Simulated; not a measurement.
# ReO6Sr2Zn, PBE: a self-consistent calculation at fixed positions

Program: an electronic-structure code (development build), plane waves with its own PAW datasets. The cell is strained, with displaced atoms. It was generated, and needn't be a real material.

## Input

Lengths are in Å, energies in eV and positions fractional. Keys for the starting density, mixing and convergence are left out.

```yaml
crystal:
  lattice:
    - [-0.001267, 5.710256, -0.004809]
    - [5.71016, -0.001267, -0.000993]
    - [2.855159, 2.857945, -4.097435]
  atoms:
    - { symbol: Re, position: [0.472078, 0.494915, 0.021707] }
    - { symbol: O, position: [0.238543, 0.225081, 0.511116] }
    - { symbol: O, position: [0.752594, 0.748141, 0.496764] }
    - { symbol: O, position: [0.232872, 0.305201, 0.996362] }
    - { symbol: O, position: [0.301161, 0.749388, 0.00228] }
    - { symbol: O, position: [0.787326, 0.667074, 0.018538] }
    - { symbol: O, position: [0.723862, 0.236608, 0.987969] }
    - { symbol: Sr, position: [0.742743, 0.232055, 0.524247] }
    - { symbol: Sr, position: [0.244658, 0.745863, 0.499702] }
    - { symbol: Zn, position: [0.985275, 0.981423, 0.020927] }
kpoints:
  mp_grid: { grid: [4, 4, 5], shift: [0.0, 0.0, 0.5] }
magnetization:
  spin_polarized: false
scf:
  occupations: { method: fermi_dirac }
  lower_state_search: "off"
hamiltonian:
  pseudopotentials: { kind: paw }
  xc: pbe
basis:
  ecutwfc: 420
```

## Result

- Free energy: -24685.8069 eV per cell, -2468.5807 eV per atom (its zero depends on the PAW datasets)
- Energy extrapolated to zero smearing: -24685.7236 eV per cell
- Valence electrons: 83
- k-points at the start of the run: 42
- Spin: not polarised

Electrons near each atom are the smooth valence density's integral over a sphere (radii in Å: Re 1.40, O 0.95, Sr 1.40, Zn 1.40). The spheres may overlap, only waves up to 11 Å⁻¹ are summed, and the values aren't ionic charges.

| Atom | Electrons |
|---|---|
| Re 1 | 14.57 |
| O 2 | 5.66 |
| O 3 | 5.64 |
| O 4 | 5.73 |
| O 5 | 5.83 |
| O 6 | 5.66 |
| O 7 | 5.65 |
| Sr 8 | 8.01 |
| Sr 9 | 8.00 |
| Zn 10 | 11.53 |

Long-wave Fourier components of the smooth valence density, as its integral over the cell times exp(-iG·r), in electrons:

| h k l | d, Å | Re | Im |
|---|---|---|---|
| 1 0 1 | 4.688 | -2.55 | -0.79 |
| 0 1 1 | 4.685 | -3.83 | 0.79 |
| 0 1 0 | 4.683 | -3.91 | 0.50 |
| 1 0 0 | 4.680 | -1.30 | -0.67 |
| 0 0 1 | 4.095 | 17.6 | -1.64 |
| 1 -1 0 | 4.039 | 16.1 | 0.95 |
| 1 1 1 | 4.037 | 17.3 | 2.19 |
| 1 1 2 | 2.877 | 15.2 | -1.00 |
| 1 -1 1 | 2.877 | 13.9 | -2.00 |
| 1 -1 -1 | 2.874 | 14.4 | 4.24 |
| 1 1 0 | 2.873 | 15.4 | 2.81 |
| 2 0 1 | 2.855 | 17.7 | 4.71 |
| 0 2 1 | 2.855 | 18.4 | 0.24 |
| 1 0 2 | 2.464 | 1.58 | -1.10 |

This state isn't known to be the ground state.
